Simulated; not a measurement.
# Cs4F8Na2Ti2, PBE: a self-consistent calculation at fixed positions

Program: an electronic-structure code (development build), plane waves with its own PAW datasets. The cell is a known structure type with other elements put in, at an estimated volume. It was generated, and needn't be a real material.

## Input

Lengths are in Å, energies in eV and positions fractional. Keys for the starting density, mixing and convergence are left out.

```yaml
crystal:
  lattice:
    - [8.41544, 0.0, 0.0]
    - [0.0, 6.261494, 0.0]
    - [-0.212791, 0.0, 6.155098]
  atoms:
    - { symbol: Cs, position: [0.504, 0.75, 0.2973] }
    - { symbol: Cs, position: [0.496, 0.25, 0.7027] }
    - { symbol: F, position: [0.1692, 0.75, 0.0401] }
    - { symbol: F, position: [0.8308, 0.25, 0.9599] }
    - { symbol: Cs, position: [0.1905, 0.25, 0.1673] }
    - { symbol: Cs, position: [0.8095, 0.75, 0.8327] }
    - { symbol: Na, position: [0.0186, 0.75, 0.3542] }
    - { symbol: Na, position: [0.9814, 0.25, 0.6458] }
    - { symbol: F, position: [0.1693, 0.53, 0.6414] }
    - { symbol: F, position: [0.8307, 0.03, 0.3586] }
    - { symbol: F, position: [0.8307, 0.47, 0.3586] }
    - { symbol: F, position: [0.1693, 0.97, 0.6414] }
    - { symbol: F, position: [0.4426, 0.75, 0.7969] }
    - { symbol: F, position: [0.5574, 0.25, 0.2031] }
    - { symbol: Ti, position: [0.2398, 0.75, 0.7843] }
    - { symbol: Ti, position: [0.7602, 0.25, 0.2157] }
kpoints:
  mp_grid: { grid: [2, 3, 3], shift: [0.5, 0.5, 0.0] }
magnetization:
  spin_polarized: false
scf:
  occupations: { method: gaussian, width: 0.0303 }
  lower_state_search: "off"
hamiltonian:
  pseudopotentials: { kind: paw }
  xc: pbe
basis:
  ecutwfc: 420
```

## Result

- Free energy: -37127.0618 eV per cell, -2320.4414 eV per atom (its zero depends on the PAW datasets)
- Energy extrapolated to zero smearing: -37127.0501 eV per cell
- Valence electrons: 134
- k-points at the start of the run: 6
- Spin: not polarised

Electrons near each atom are the smooth valence density's integral over a sphere (radii in Å: Cs 1.40, F 0.96, Na 1.40, Ti 1.40). The spheres may overlap, only waves up to 11 Å⁻¹ are summed, and the values aren't ionic charges.

| Atom | Electrons |
|---|---|
| Cs 1 | 6.73 |
| Cs 2 | 6.73 |
| F 3 | 6.81 |
| F 4 | 6.81 |
| Cs 5 | 6.72 |
| Cs 6 | 6.72 |
| Na 7 | 8.36 |
| Na 8 | 8.36 |
| F 9 | 6.79 |
| F 10 | 6.79 |
| F 11 | 6.79 |
| F 12 | 6.79 |
| F 13 | 6.80 |
| F 14 | 6.80 |
| Ti 15 | 13.80 |
| Ti 16 | 13.80 |

Long-wave Fourier components of the smooth valence density, as its integral over the cell times exp(-iG·r), in electrons:

| h k l | d, Å | Re | Im |
|---|---|---|---|
| 1 0 0 | 8.410 | 15.6 | 0.00 |
| 0 0 1 | 6.155 | -2.79 | 0.00 |
| 1 0 -1 | 5.051 | -36.4 | 0.00 |
| 1 1 0 | 5.022 | 30.0 | 0.00 |
| 1 -1 0 | 5.022 | -30.0 | 0.00 |
| 1 0 1 | 4.887 | 18.1 | 0.00 |
| 0 1 1 | 4.389 | -17.3 | 0.00 |
| 0 1 -1 | 4.389 | 17.3 | 0.00 |
| 2 0 0 | 4.205 | -11.0 | 0.00 |
| 1 1 -1 | 3.931 | -2.02 | 0.00 |
| 1 -1 -1 | 3.931 | 2.02 | 0.00 |
| 1 1 1 | 3.853 | 17.1 | 0.00 |
| 1 -1 1 | 3.853 | -17.1 | 0.00 |
| 2 0 -1 | 3.530 | -12.5 | 0.00 |

This state isn't known to be the ground state.
